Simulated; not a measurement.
# Bi2I5F, a composed functional: a self-consistent calculation at fixed positions

Program: an electronic-structure code (development build), plane waves with its own PAW datasets. The cell is a crystal's, with a point defect. It was generated, and needn't be a real material.

## Input

Lengths are in Å, energies in eV and positions fractional. Keys for the starting density, mixing and convergence are left out.

```yaml
crystal:
  lattice:
    - [3.439783, 6.201093, -0.169406]
    - [-3.623747, 6.307305, -0.127818]
    - [0.023109, -4.327141, 6.811746]
  atoms:
    - { symbol: Bi, position: [0.164437, 0.118671, 0.513594] }
    - { symbol: Bi, position: [0.818227, 0.884097, 0.49384] }
    - { symbol: I, position: [0.455169, 0.129151, 0.3218] }
    - { symbol: I, position: [0.692503, 0.448745, 0.215064] }
    - { symbol: I, position: [0.060613, 0.761625, 0.276152] }
    - { symbol: F, position: [0.525358, 0.979885, 0.753748] }
    - { symbol: I, position: [0.259434, 0.575271, 0.750775] }
    - { symbol: I, position: [0.949607, 0.268484, 0.757303] }
kpoints:
  mp_grid: { grid: [3, 3, 3], shift: [0.0, 0.0, 0.0] }
magnetization:
  spin_polarized: false
scf:
  occupations: { method: tetrahedron }
  lower_state_search: "off"
hamiltonian:
  pseudopotentials: { kind: paw }
  xc: { exchange: r2scan, correlation: pbe }
basis:
  ecutwfc: 500
```

## Result

- Free energy: -63264.2942 eV per cell, -7908.0368 eV per atom (its zero depends on the PAW datasets)
- Valence electrons: 122
- k-points at the start of the run: 14
- Spin: not polarised

Electrons near each atom are the smooth valence density's integral over a sphere (radii in Å: Bi 1.40, I 1.40, F 0.96). The spheres may overlap, only waves up to 11 Å⁻¹ are summed, and the values aren't ionic charges.

| Atom | Electrons |
|---|---|
| Bi 1 | 12.81 |
| Bi 2 | 12.99 |
| I 3 | 15.34 |
| I 4 | 15.08 |
| I 5 | 15.32 |
| F 6 | 6.65 |
| I 7 | 15.14 |
| I 8 | 15.25 |

Long-wave Fourier components of the smooth valence density, as its integral over the cell times exp(-iG·r), in electrons:

| h k l | d, Å | Re | Im |
|---|---|---|---|
| 0 0 1 | 6.707 | -30.1 | -5.45 |
| 1 1 -1 | 6.048 | 1.41 | -7.80 |
| 0 1 0 | 5.929 | 7.12 | -7.75 |
| 1 0 0 | 5.757 | 11.7 | -4.07 |
| 0 1 -1 | 5.325 | -32.2 | 4.67 |
| 1 0 -1 | 5.277 | -22.0 | -5.51 |
| 1 1 0 | 5.197 | 0.43 | 7.14 |
| 1 1 -2 | 4.012 | 0.95 | 5.35 |
| 0 1 1 | 3.889 | -13.9 | -2.35 |
| 1 0 1 | 3.810 | 5.74 | 12.7 |
| 1 2 -1 | 3.635 | -15.3 | 1.72 |
| 2 1 -1 | 3.541 | -19.5 | 6.70 |
| 1 -1 0 | 3.530 | -6.34 | -8.86 |
| 1 0 -2 | 3.408 | -1.68 | 6.93 |

This state isn't known to be the ground state.
